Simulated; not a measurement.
# HSnGaCa, a composed functional: a self-consistent calculation at fixed positions

Program: an electronic-structure code (development build), plane waves with its own PAW datasets. The cell matches entry 4124019 of the Crystallography Open Database, at 0.993 times its volume per atom.

## Input

Lengths are in Å, energies in eV and positions fractional. Keys for the starting density, mixing and convergence are left out.

```yaml
crystal:
  lattice:
    - [2.187657, 3.789129, 0.0]
    - [-2.187657, 3.789129, 0.0]
    - [0.0, 0.0, 4.956701]
  atoms:
    - { symbol: H, position: [0.6667, 0.6666, 0.964] }
    - { symbol: Sn, position: [0.3333, 0.3334, 0.4465] }
    - { symbol: Ga, position: [0.6667, 0.6666, 0.6164] }
    - { symbol: Ca, position: [0.0, 0.0, 0.0] }
kpoints:
  mp_grid: { grid: [3, 3, 3], shift: [0, 0, 0] }
magnetization:
  spin_polarized: false
scf:
  occupations: { method: fermi_dirac, width: 0.0691 }
hamiltonian:
  pseudopotentials: { kind: paw }
  xc:
    exchange: pbe
    correlation: pbe
    exx: [{ coeff: 0.206, omega: 0.693 }, { coeff: 0.048 }]
basis:
  ecutwfc: 420
```

## Result

The hybrid ran on the mesh above. Its free energy and density were then corrected to a 5×5×4 mesh, by adding the change that a PBE run showed between the two meshes.

- Free energy: -11645.4889 eV per cell, -2911.3722 eV per atom (its zero depends on the PAW datasets)
- Valence electrons: 38
- k-points at the start of the run: 10
- Spin: not polarised

Electrons near each atom are the smooth valence density's integral over a sphere (radii in Å: H 0.66, Sn 1.40, Ga 1.40, Ca 1.40). The spheres may overlap, only waves up to 11 Å⁻¹ are summed, and the values aren't ionic charges.

| Atom | Electrons |
|---|---|
| H 1 | 0.65 |
| Sn 2 | 12.41 |
| Ga 3 | 12.20 |
| Ca 4 | 8.36 |

Long-wave Fourier components of the smooth valence density, as its integral over the cell times exp(-iG·r), in electrons:

| h k l | d, Å | Re | Im |
|---|---|---|---|
| 0 0 1 | 4.957 | -10.4 | 3.94 |
| 0 1 0 | 3.789 | -3.86 | 1.02 |
| 1 1 0 | 3.789 | -3.84 | -1.02 |
| 1 0 0 | 3.789 | -3.84 | 1.02 |
| 0 1 1 | 3.010 | 4.71 | -0.34 |
| 0 1 -1 | 3.010 | 20.2 | 3.15 |
| 1 0 1 | 3.010 | 4.70 | -0.33 |
| 1 0 -1 | 3.010 | 20.2 | 3.15 |
| 1 1 1 | 3.010 | 20.2 | -3.15 |
| 1 1 -1 | 3.010 | 4.70 | 0.33 |
| 0 0 2 | 2.478 | 11.4 | -3.64 |
| 1 2 0 | 2.188 | 17.8 | 0.00 |
| 1 -1 0 | 2.188 | 17.8 | 0.00 |
| 2 1 0 | 2.188 | 17.8 | 0.00 |

This state isn't known to be the ground state.
